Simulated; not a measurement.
# Cu4P4Na8, PBE: a self-consistent calculation at fixed positions

Program: an electronic-structure code (development build), plane waves with its own PAW datasets. The cell is a slab in vacuum. It was generated, and needn't be a real material.

## Input

Lengths are in Å, energies in eV and positions fractional. Keys for the starting density, mixing and convergence are left out.

```yaml
crystal:
  lattice:
    - [5.311208, 0.0, 0.0]
    - [-0.474349, 5.56688, 0.0]
    - [0.0, 0.0, 20.993258]
  atoms:
    - { symbol: Cu, position: [0.021727, 0.55207, 0.096239] }
    - { symbol: Cu, position: [0.981185, 0.864375, 0.347089] }
    - { symbol: Cu, position: [0.496144, 0.613441, 0.100536] }
    - { symbol: Cu, position: [0.481844, 0.912074, 0.345537] }
    - { symbol: P, position: [0.767468, 0.397232, 0.169157] }
    - { symbol: P, position: [0.742552, 0.700905, 0.41982] }
    - { symbol: P, position: [0.159291, 0.752694, 0.019141] }
    - { symbol: P, position: [0.264113, 0.073339, 0.26906] }
    - { symbol: Na, position: [0.711208, 0.930293, 0.19982] }
    - { symbol: Na, position: [0.782778, 0.219247, 0.459438] }
    - { symbol: Na, position: [0.26787, 0.539998, 0.223792] }
    - { symbol: Na, position: [0.191659, 0.885234, 0.48331] }
    - { symbol: Na, position: [0.233893, 0.154824, 0.141066] }
    - { symbol: Na, position: [0.231802, 0.417864, 0.399822] }
    - { symbol: Na, position: [0.730573, 0.092804, 0.048505] }
    - { symbol: Na, position: [0.784086, 0.349522, 0.295899] }
kpoints:
  mp_grid: { grid: [4, 3, 1], shift: [0.0, 0.5, 0.0] }
magnetization:
  spin_polarized: false
scf:
  occupations: { method: fermi_dirac }
  lower_state_search: "off"
hamiltonian:
  pseudopotentials: { kind: paw }
  xc: pbe
basis:
  ecutwfc: 420
```

## Result

- Free energy: -41416.0246 eV per cell, -2588.5015 eV per atom (its zero depends on the PAW datasets)
- Energy extrapolated to zero smearing: -41415.9052 eV per cell
- Valence electrons: 168
- k-points at the start of the run: 7
- Spin: not polarised

Electrons near each atom are the smooth valence density's integral over a sphere (radii in Å: Cu 1.40, P 1.39, Na 1.40). The spheres may overlap, only waves up to 11 Å⁻¹ are summed, and the values aren't ionic charges.

| Atom | Electrons |
|---|---|
| Cu 1 | 18.94 |
| Cu 2 | 18.65 |
| Cu 3 | 18.36 |
| Cu 4 | 18.56 |
| P 5 | 4.63 |
| P 6 | 4.55 |
| P 7 | 4.40 |
| P 8 | 4.50 |
| Na 9 | 8.33 |
| Na 10 | 8.29 |
| Na 11 | 8.35 |
| Na 12 | 8.25 |
| Na 13 | 8.36 |
| Na 14 | 8.27 |
| Na 15 | 8.20 |
| Na 16 | 8.35 |

Long-wave Fourier components of the smooth valence density, as its integral over the cell times exp(-iG·r), in electrons:

| h k l | d, Å | Re | Im |
|---|---|---|---|
| 0 0 1 | 20.993 | 2.92 | -109 |
| 0 0 2 | 10.497 | 0.63 | -2.56 |
| 0 0 3 | 6.998 | 7.86 | -53.8 |
| 0 1 0 | 5.567 | 2.33 | 24.2 |
| 0 1 1 | 5.381 | -14.8 | -0.69 |
| 0 1 -1 | 5.381 | -45.6 | 3.02 |
| 1 0 0 | 5.292 | 5.79 | -2.10 |
| 0 0 4 | 5.248 | -37.5 | -25.3 |
| 1 0 1 | 5.131 | -5.06 | 0.86 |
| 1 0 -1 | 5.131 | -3.48 | 1.05 |
| 0 1 2 | 4.918 | -10.9 | 38.6 |
| 0 1 -2 | 4.918 | -1.66 | -35.6 |
| 1 0 2 | 4.725 | 4.62 | 3.32 |
| 1 0 -2 | 4.725 | 9.95 | -4.27 |

This state isn't known to be the ground state.
